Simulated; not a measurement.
# Ba2BeNiO6, PBE0: a self-consistent calculation at fixed positions

Program: an electronic-structure code (development build), plane waves with its own PAW datasets. The cell is a known structure type with other elements put in, at an estimated volume. It was generated, and needn't be a real material.

## Input

Lengths are in Å, energies in eV and positions fractional. Keys for the starting density, mixing and convergence are left out.

```yaml
crystal:
  lattice:
    - [0.0, 3.934951, 3.934951]
    - [3.934951, 0.0, 3.934951]
    - [3.934951, 3.934951, 0.0]
  atoms:
    - { symbol: Ba, position: [0.25, 0.25, 0.25] }
    - { symbol: Ba, position: [0.75, 0.75, 0.75] }
    - { symbol: Be, position: [0.0, 0.0, 0.0] }
    - { symbol: Ni, position: [0.5, 0.5, 0.5] }
    - { symbol: O, position: [0.753, 0.247, 0.247] }
    - { symbol: O, position: [0.247, 0.753, 0.247] }
    - { symbol: O, position: [0.247, 0.753, 0.753] }
    - { symbol: O, position: [0.753, 0.247, 0.753] }
    - { symbol: O, position: [0.247, 0.247, 0.753] }
    - { symbol: O, position: [0.753, 0.753, 0.247] }
kpoints:
  mp_grid: { grid: [2, 2, 2], shift: [0, 0, 0] }
magnetization:
  spin_polarized: false
scf:
  occupations: { method: fermi_dirac }
hamiltonian:
  pseudopotentials: { kind: paw }
  xc: pbe0
basis:
  ecutwfc: 420
```

## Result

The hybrid ran on the mesh above. Its free energy and density were then corrected to a 4×4×4 mesh, by adding the change that a PBE run showed between the two meshes.

- Free energy: -21239.2608 eV per cell, -2123.9261 eV per atom (its zero depends on the PAW datasets)
- Valence electrons: 76
- k-points at the start of the run: 3
- Spin: not polarised

Electrons near each atom are the smooth valence density's integral over a sphere (radii in Å: Ba 1.40, Be 1.31, Ni 1.38, O 0.95). The spheres may overlap, only waves up to 11 Å⁻¹ are summed, and the values aren't ionic charges.

| Atom | Electrons |
|---|---|
| Ba 1 | 7.43 |
| Ba 2 | 7.43 |
| Be 3 | 2.14 |
| Ni 4 | 18.01 |
| O 5 | 5.56 |
| O 6 | 5.56 |
| O 7 | 5.56 |
| O 8 | 5.56 |
| O 9 | 5.56 |
| O 10 | 5.56 |

Long-wave Fourier components of the smooth valence density, as its integral over the cell times exp(-iG·r), in electrons:

| h k l | d, Å | Re | Im |
|---|---|---|---|
| 0 0 1 | 4.544 | -13.9 | 0.00 |
| 0 1 0 | 4.544 | -13.9 | 0.00 |
| 1 0 0 | 4.544 | -13.9 | 0.00 |
| 1 1 1 | 4.544 | -13.9 | 0.00 |
| 0 1 1 | 3.935 | 15.4 | 0.00 |
| 1 0 1 | 3.935 | 15.4 | 0.00 |
| 1 1 0 | 3.935 | 15.4 | 0.00 |
| 0 1 -1 | 2.782 | 10.5 | 0.00 |
| 1 0 -1 | 2.782 | 10.5 | 0.00 |
| 1 1 2 | 2.782 | 10.5 | 0.00 |
| 1 2 1 | 2.782 | 10.5 | 0.00 |
| 1 -1 0 | 2.782 | 10.5 | 0.00 |
| 2 1 1 | 2.782 | 10.5 | 0.00 |
| 0 1 2 | 2.373 | -11.8 | 0.00 |

This state isn't known to be the ground state.
